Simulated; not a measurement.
# Ge4Hg4Cs2Sn2As2, a composed functional: a self-consistent calculation at fixed positions

Program: an electronic-structure code (development build), plane waves with its own PAW datasets. The cell is a stack of two films. It was generated, and needn't be a real material.

## Input

Lengths are in Å, energies in eV and positions fractional. Keys for the starting density, mixing and convergence are left out.

```yaml
crystal:
  lattice:
    - [3.715172, -0.123299, 0.02813]
    - [-1.729971, -3.851435, 0.007397]
    - [0.183911, -0.135571, 25.257086]
  atoms:
    - { symbol: Ge, position: [0.021323, 0.342258, 0.078589] }
    - { symbol: Ge, position: [0.436529, 0.1712, 0.187546] }
    - { symbol: Ge, position: [0.849862, 0.015791, 0.298663] }
    - { symbol: Ge, position: [0.271906, 0.856493, 0.405198] }
    - { symbol: Hg, position: [0.329787, 0.924772, 0.028075] }
    - { symbol: Hg, position: [0.71961, 0.779705, 0.136968] }
    - { symbol: Hg, position: [0.155165, 0.607506, 0.245796] }
    - { symbol: Hg, position: [0.557126, 0.454109, 0.351855] }
    - { symbol: Cs, position: [0.080216, 0.348861, 0.508194] }
    - { symbol: Cs, position: [0.733733, 0.676764, 0.784523] }
    - { symbol: Sn, position: [0.408523, 0.003377, 0.663638] }
    - { symbol: Sn, position: [0.419381, 0.012972, 0.93866] }
    - { symbol: As, position: [0.073624, 0.345599, 0.885518] }
    - { symbol: As, position: [0.744057, 0.676417, 0.604994] }
kpoints:
  mp_grid: { grid: [5, 5, 1], shift: [0.5, 0.0, 0.0] }
magnetization:
  spin_polarized: false
scf:
  occupations: { method: fermi_dirac }
  lower_state_search: "off"
hamiltonian:
  pseudopotentials: { kind: paw }
  xc: { exchange: r2scan, correlation: pbe }
basis:
  ecutwfc: 500
```

## Result

- Free energy: -105685.1920 eV per cell, -7548.9423 eV per atom (its zero depends on the PAW datasets)
- Energy extrapolated to zero smearing: -105685.1189 eV per cell
- Valence electrons: 212
- k-points at the start of the run: 13
- Spin: not polarised

Electrons near each atom are the smooth valence density's integral over a sphere (radii in Å: Ge 1.40, Hg 1.40, Cs 1.40, Sn 1.40, As 1.40). The spheres may overlap, only waves up to 11 Å⁻¹ are summed, and the values aren't ionic charges.

| Atom | Electrons |
|---|---|
| Ge 1 | 12.89 |
| Ge 2 | 12.86 |
| Ge 3 | 12.89 |
| Ge 4 | 12.75 |
| Hg 5 | 18.90 |
| Hg 6 | 18.73 |
| Hg 7 | 18.71 |
| Hg 8 | 18.73 |
| Cs 9 | 6.74 |
| Cs 10 | 6.73 |
| Sn 11 | 12.16 |
| Sn 12 | 12.48 |
| As 13 | 14.14 |
| As 14 | 14.08 |

Long-wave Fourier components of the smooth valence density, as its integral over the cell times exp(-iG·r), in electrons:

| h k l | d, Å | Re | Im |
|---|---|---|---|
| 0 0 1 | 25.254 | 21.2 | -49.7 |
| 0 0 2 | 12.627 | -8.19 | -8.43 |
| 0 0 3 | 8.418 | 22.4 | 12.4 |
| 0 0 4 | 6.314 | -31.1 | -3.73 |
| 0 0 5 | 5.051 | 0.85 | -6.12 |
| 0 0 6 | 4.209 | -5.87 | -6.36 |
| 0 1 0 | 3.906 | 10.2 | 15.4 |
| 0 1 1 | 3.866 | 21.5 | -6.34 |
| 0 1 -1 | 3.855 | 10.6 | -16.3 |
| 0 1 2 | 3.743 | 30.6 | -14.3 |
| 0 1 -2 | 3.721 | -3.88 | 5.98 |
| 0 0 7 | 3.608 | -14.6 | -11.4 |
| 0 1 3 | 3.557 | 25.7 | 1.30 |
| 0 1 -3 | 3.530 | 12.8 | 14.0 |

This state isn't known to be the ground state.
